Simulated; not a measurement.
# K2Cl2O8, a composed functional: a self-consistent calculation at fixed positions

Program: an electronic-structure code (development build), plane waves with its own PAW datasets. The cell is a known structure type with other elements put in, at an estimated volume. It was generated, and needn't be a real material.

## Input

Lengths are in Å, energies in eV and positions fractional. Keys for the starting density, mixing and convergence are left out.

```yaml
crystal:
  lattice:
    - [-3.471569, 0.0, 3.793011]
    - [0.0, -7.564593, 0.0]
    - [3.471569, 0.0, 3.793011]
  atoms:
    - { symbol: K, position: [0.35, 0.75, 0.65] }
    - { symbol: K, position: [0.65, 0.25, 0.35] }
    - { symbol: Cl, position: [0.85, 0.75, 0.15] }
    - { symbol: Cl, position: [0.15, 0.25, 0.85] }
    - { symbol: O, position: [0.69, 0.92, 0.31] }
    - { symbol: O, position: [0.31, 0.08, 0.69] }
    - { symbol: O, position: [0.69, 0.58, 0.31] }
    - { symbol: O, position: [0.31, 0.42, 0.69] }
    - { symbol: O, position: [0.17, 0.75, 0.17] }
    - { symbol: O, position: [0.17, 0.25, 0.17] }
    - { symbol: O, position: [0.83, 0.75, 0.83] }
    - { symbol: O, position: [0.83, 0.25, 0.83] }
kpoints:
  mp_grid: { grid: [4, 3, 4], shift: [0.5, 0.5, 0.5] }
magnetization:
  spin_polarized: false
scf:
  occupations: { method: fermi_dirac }
  lower_state_search: "off"
hamiltonian:
  pseudopotentials: { kind: paw }
  xc: { exchange: rpbe, correlation: lda }
basis:
  ecutwfc: 420
```

## Result

- Free energy: -9925.8832 eV per cell, -827.1569 eV per atom (its zero depends on the PAW datasets)
- Energy extrapolated to zero smearing: -9925.8832 eV per cell
- Valence electrons: 80
- k-points at the start of the run: 12
- Spin: not polarised

Electrons near each atom are the smooth valence density's integral over a sphere (radii in Å: K 1.40, Cl 1.28, O 0.95). The spheres may overlap, only waves up to 11 Å⁻¹ are summed, and the values aren't ionic charges.

| Atom | Electrons |
|---|---|
| K 1 | 7.91 |
| K 2 | 7.91 |
| Cl 3 | 7.52 |
| Cl 4 | 7.52 |
| O 5 | 5.57 |
| O 6 | 5.57 |
| O 7 | 5.57 |
| O 8 | 5.57 |
| O 9 | 5.59 |
| O 10 | 5.59 |
| O 11 | 5.59 |
| O 12 | 5.59 |

Long-wave Fourier components of the smooth valence density, as the integral over the cell of the density times exp(-iG·r), in electrons:

| h k l | d, Å | Re | Im |
|---|---|---|---|
| 0 0 1 | 5.122 | 0.12 | 0.00 |
| 1 0 0 | 5.122 | 0.12 | 0.00 |
| 0 1 1 | 4.241 | 5.92 | 0.00 |
| 0 1 -1 | 4.241 | -5.92 | 0.00 |
| 1 1 0 | 4.241 | -5.92 | 0.00 |
| 1 -1 0 | 4.241 | 5.92 | 0.00 |
| 1 0 1 | 3.793 | 29.3 | 0.00 |
| 0 2 0 | 3.782 | -29.2 | 0.00 |
| 1 0 -1 | 3.472 | -0.69 | 0.00 |
| 1 1 -1 | 3.155 | -10.3 | 0.00 |
| 1 -1 -1 | 3.155 | 10.3 | 0.00 |
| 0 2 1 | 3.043 | -9.53 | 0.00 |
| 0 2 -1 | 3.043 | -9.53 | 0.00 |
| 1 2 0 | 3.043 | -9.53 | 0.00 |

This state isn't known to be the ground state.
